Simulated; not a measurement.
# Cs2Hg2, r2SCAN: a self-consistent calculation at fixed positions

Program: an electronic-structure code (development build), plane waves with its own PAW datasets. The cell is disordered. It was generated, and needn't be a real material.

## Input

Lengths are in Å, energies in eV and positions fractional. Keys for the starting density, mixing and convergence are left out.

```yaml
crystal:
  lattice:
    - [5.608194, 1.11545, -0.213028]
    - [0.202207, 6.140922, 1.399659]
    - [-0.194314, 0.487612, 4.426248]
  atoms:
    - { symbol: Cs, position: [0.510938, 0.378325, 0.000444] }
    - { symbol: Cs, position: [0.954364, 0.664223, 0.334666] }
    - { symbol: Hg, position: [0.92598, 0.084838, 0.614911] }
    - { symbol: Hg, position: [0.512369, 0.924338, 0.617364] }
kpoints:
  mp_grid: { grid: [3, 3, 4], shift: [0.0, 0.0, 0.0] }
magnetization:
  spin_polarized: false
scf:
  occupations: { method: gaussian, width: 0.1521 }
  lower_state_search: "off"
hamiltonian:
  pseudopotentials: { kind: paw }
  xc: r2scan
basis:
  ecutwfc: 500
```

## Result

- Free energy: -39027.0909 eV per cell, -9756.7727 eV per atom (its zero depends on the PAW datasets)
- Energy extrapolated to zero smearing: -39027.0795 eV per cell
- Valence electrons: 58
- k-points at the start of the run: 19
- Spin: not polarised

Electrons near each atom are the smooth valence density's integral over a sphere (radii in Å: Cs 1.40, Hg 1.40). The spheres may overlap, only waves up to 11 Å⁻¹ are summed, and the values aren't ionic charges.

| Atom | Electrons |
|---|---|
| Cs 1 | 6.72 |
| Cs 2 | 6.73 |
| Hg 3 | 18.66 |
| Hg 4 | 18.66 |

Long-wave Fourier components of the smooth valence density, as its integral over the cell times exp(-iG·r), in electrons:

| h k l | d, Å | Re | Im |
|---|---|---|---|
| 0 1 0 | 5.775 | 22.8 | 0.18 |
| 1 0 0 | 5.537 | -2.02 | 11.2 |
| 1 1 0 | 4.602 | 1.40 | -0.43 |
| 0 0 1 | 4.174 | -20.8 | 16.5 |
| 0 1 1 | 4.130 | -18.4 | 15.4 |
| 1 -1 0 | 3.581 | -2.72 | 12.7 |
| 1 0 -1 | 3.579 | -0.96 | -1.48 |
| 1 1 1 | 3.374 | 9.56 | 8.59 |
| 1 -1 -1 | 3.250 | 20.8 | -12.4 |
| 1 0 1 | 3.131 | -7.76 | -9.15 |
| 0 1 -1 | 2.934 | -19.7 | -18.2 |
| 0 2 1 | 2.889 | -10.5 | 14.2 |
| 0 2 0 | 2.887 | 11.6 | -0.41 |
| 1 1 -1 | 2.870 | -2.94 | 2.69 |

This state isn't known to be the ground state.
